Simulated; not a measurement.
# Si2Pd2La, PBE: a self-consistent calculation at fixed positions

Program: an electronic-structure code (development build), plane waves with its own PAW datasets. The cell is a known structure type with other elements put in, at an estimated volume. It was generated, and needn't be a real material.

## Input

Lengths are in Å, energies in eV and positions fractional. Keys for the starting density, mixing and convergence are left out.

```yaml
crystal:
  lattice:
    - [0.0, 4.267892, 0.0]
    - [4.267892, 0.0, 0.0]
    - [2.133946, 2.133946, -4.892082]
  atoms:
    - { symbol: Si, position: [0.375, 0.375, 0.25] }
    - { symbol: Si, position: [0.625, 0.625, 0.75] }
    - { symbol: Pd, position: [0.75, 0.25, 0.5] }
    - { symbol: Pd, position: [0.25, 0.75, 0.5] }
    - { symbol: La, position: [0.0, 0.0, 0.0] }
kpoints:
  mp_grid: { grid: [5, 5, 4], shift: [0.0, 0.0, 0.5] }
magnetization:
  spin_polarized: false
scf:
  occupations: { method: fermi_dirac }
  lower_state_search: "off"
hamiltonian:
  pseudopotentials: { kind: paw }
  xc: pbe
basis:
  ecutwfc: 420
```

## Result

- Free energy: -21472.0206 eV per cell, -4294.4041 eV per atom (its zero depends on the PAW datasets)
- Energy extrapolated to zero smearing: -21471.9808 eV per cell
- Valence electrons: 55
- k-points at the start of the run: 30
- Spin: not polarised

Electrons near each atom are the smooth valence density's integral over a sphere (radii in Å: Si 1.40, Pd 1.40, La 1.40). The spheres may overlap, only waves up to 11 Å⁻¹ are summed, and the values aren't ionic charges.

| Atom | Electrons |
|---|---|
| Si 1 | 3.65 |
| Si 2 | 3.65 |
| Pd 3 | 17.56 |
| Pd 4 | 17.56 |
| La 5 | 8.24 |

Long-wave Fourier components of the smooth valence density, as its integral over the cell times exp(-iG·r), in electrons:

| h k l | d, Å | Re | Im |
|---|---|---|---|
| 0 0 1 | 4.892 | -23.0 | 0.00 |
| 0 1 0 | 3.912 | 3.11 | 0.00 |
| 0 1 1 | 3.912 | 3.11 | 0.00 |
| 1 0 0 | 3.912 | 3.11 | 0.00 |
| 1 0 1 | 3.912 | 3.11 | 0.00 |
| 1 1 1 | 3.018 | -17.3 | 0.00 |
| 1 -1 0 | 3.018 | -17.3 | 0.00 |
| 0 1 2 | 2.591 | 3.85 | 0.00 |
| 0 1 -1 | 2.591 | 3.85 | 0.00 |
| 1 0 2 | 2.591 | 3.85 | 0.00 |
| 1 0 -1 | 2.591 | 3.85 | 0.00 |
| 1 1 0 | 2.568 | 23.1 | 0.00 |
| 1 1 2 | 2.568 | 23.1 | 0.00 |
| 1 -1 1 | 2.568 | 23.1 | 0.00 |

This state isn't known to be the ground state.
